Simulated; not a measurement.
# Cd4, PBE: a self-consistent calculation at fixed positions

Program: an electronic-structure code (development build), plane waves with its own PAW datasets. The cell is strained, with displaced atoms. It was generated, and needn't be a real material.

## Input

Lengths are in Å, energies in eV and positions fractional. Keys for the starting density, mixing and convergence are left out.

```yaml
crystal:
  lattice:
    - [4.526533, -2.651183, 0.145149]
    - [1.527558, 2.683607, -0.009519]
    - [0.127888, -0.094564, 5.699329]
  atoms:
    - { symbol: Cd, position: [0.321432, 0.00956, 0.258964] }
    - { symbol: Cd, position: [0.833271, 0.474292, 0.250243] }
    - { symbol: Cd, position: [0.190978, 0.489886, 0.744397] }
    - { symbol: Cd, position: [0.654803, 0.0163, 0.749267] }
kpoints:
  mp_grid: { grid: [4, 6, 3], shift: [0.0, 0.5, 0.5] }
magnetization:
  spin_polarized: false
scf:
  occupations: { method: fermi_dirac }
  lower_state_search: "off"
hamiltonian:
  pseudopotentials: { kind: paw }
  xc: pbe
basis:
  ecutwfc: 420
```

## Result

- Free energy: -33017.7147 eV per cell, -8254.4287 eV per atom (its zero depends on the PAW datasets)
- Energy extrapolated to zero smearing: -33017.6966 eV per cell
- Valence electrons: 80
- k-points at the start of the run: 36
- Spin: not polarised

Electrons near each atom are the smooth valence density's integral over a sphere (radii in Å: Cd 1.40). The spheres may overlap, only waves up to 11 Å⁻¹ are summed, and the values aren't ionic charges.

| Atom | Electrons |
|---|---|
| Cd 1 | 18.70 |
| Cd 2 | 18.68 |
| Cd 3 | 18.70 |
| Cd 4 | 18.70 |

Long-wave Fourier components of the smooth valence density, as its integral over the cell times exp(-iG·r), in electrons:

| h k l | d, Å | Re | Im |
|---|---|---|---|
| 0 0 1 | 5.693 | -1.72 | 0.02 |
| 1 0 0 | 5.239 | -2.33 | -2.42 |
| 1 0 1 | 3.966 | 1.34 | -2.97 |
| 1 0 -1 | 3.753 | -0.89 | 5.29 |
| 0 1 0 | 3.088 | 0.11 | -5.30 |
| 0 0 2 | 2.846 | -51.7 | 0.47 |
| 0 1 -1 | 2.721 | 0.39 | 0.24 |
| 0 1 1 | 2.708 | -0.99 | -0.07 |
| 1 -1 0 | 2.674 | -24.1 | 0.21 |
| 1 1 0 | 2.646 | -21.2 | -0.27 |
| 2 0 0 | 2.620 | -27.0 | 0.51 |
| 1 0 2 | 2.561 | 2.08 | 0.78 |
| 1 -1 1 | 2.452 | -38.7 | 0.92 |
| 1 0 -2 | 2.445 | 1.07 | 2.30 |

This state isn't known to be the ground state.
